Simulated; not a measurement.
# CdTlSb2Ca, a composed functional: a self-consistent calculation at fixed positions

Program: an electronic-structure code (development build), plane waves with its own PAW datasets. The cell is a crystal's, with a point defect. It was generated, and needn't be a real material.

## Input

Lengths are in Å, energies in eV and positions fractional. Keys for the starting density, mixing and convergence are left out.

```yaml
crystal:
  lattice:
    - [2.24306, 4.002902, -0.097395]
    - [-2.309902, 4.041494, -0.057947]
    - [-0.064463, -0.146559, 7.763531]
  atoms:
    - { symbol: Cd, position: [0.340603, 0.371926, 0.649269] }
    - { symbol: Tl, position: [0.666376, 0.633152, 0.38805] }
    - { symbol: Sb, position: [0.331683, 0.324122, 0.229673] }
    - { symbol: Sb, position: [0.649854, 0.683837, 0.764952] }
    - { symbol: Ca, position: [0.984467, 0.003695, 0.014056] }
kpoints:
  mp_grid: { grid: [3, 3, 1], shift: [0, 0, 0] }
magnetization:
  spin_polarized: false
scf:
  occupations: { method: fermi_dirac, width: 0.015 }
hamiltonian:
  pseudopotentials: { kind: paw }
  xc:
    exchange: pbe
    correlation: pbe
    exx: { coeff: 0.439, omega: 0.301 }
basis:
  ecutwfc: 420
```

## Result

The hybrid ran on the mesh above. Its free energy and density were then corrected to a 5×5×3 mesh, by adding the change that a PBE run showed between the two meshes.

- Free energy: -34514.9186 eV per cell, -6902.9837 eV per atom (its zero depends on the PAW datasets)
- Valence electrons: 73
- k-points at the start of the run: 5
- Spin: not polarised

Electrons near each atom are the smooth valence density's integral over a sphere (radii in Å: Cd 1.40, Tl 1.40, Sb 1.40, Ca 1.40). The spheres may overlap, only waves up to 11 Å⁻¹ are summed, and the values aren't ionic charges.

| Atom | Electrons |
|---|---|
| Cd 1 | 18.76 |
| Tl 2 | 11.37 |
| Sb 3 | 13.23 |
| Sb 4 | 13.27 |
| Ca 5 | 8.36 |

Long-wave Fourier components of the smooth valence density, as its integral over the cell times exp(-iG·r), in electrons:

| h k l | d, Å | Re | Im |
|---|---|---|---|
| 0 0 1 | 7.758 | -8.04 | 6.75 |
| 1 1 0 | 4.020 | -11.3 | 6.93 |
| 0 1 0 | 3.991 | -19.4 | -4.64 |
| 1 0 0 | 3.932 | -17.8 | -5.56 |
| 0 0 2 | 3.879 | -17.6 | -8.11 |
| 1 1 -1 | 3.626 | 8.56 | -0.69 |
| 1 0 -1 | 3.556 | 15.1 | 7.65 |
| 0 1 -1 | 3.554 | 21.2 | 6.21 |
| 0 1 1 | 3.543 | 9.82 | -3.62 |
| 1 1 1 | 3.514 | 9.35 | -3.13 |
| 1 0 1 | 3.460 | 10.5 | -3.02 |
| 1 1 -2 | 2.846 | -6.86 | -4.39 |
| 1 0 -2 | 2.809 | 34.4 | 2.45 |
| 0 1 -2 | 2.787 | 30.8 | -0.48 |

This state isn't known to be the ground state.
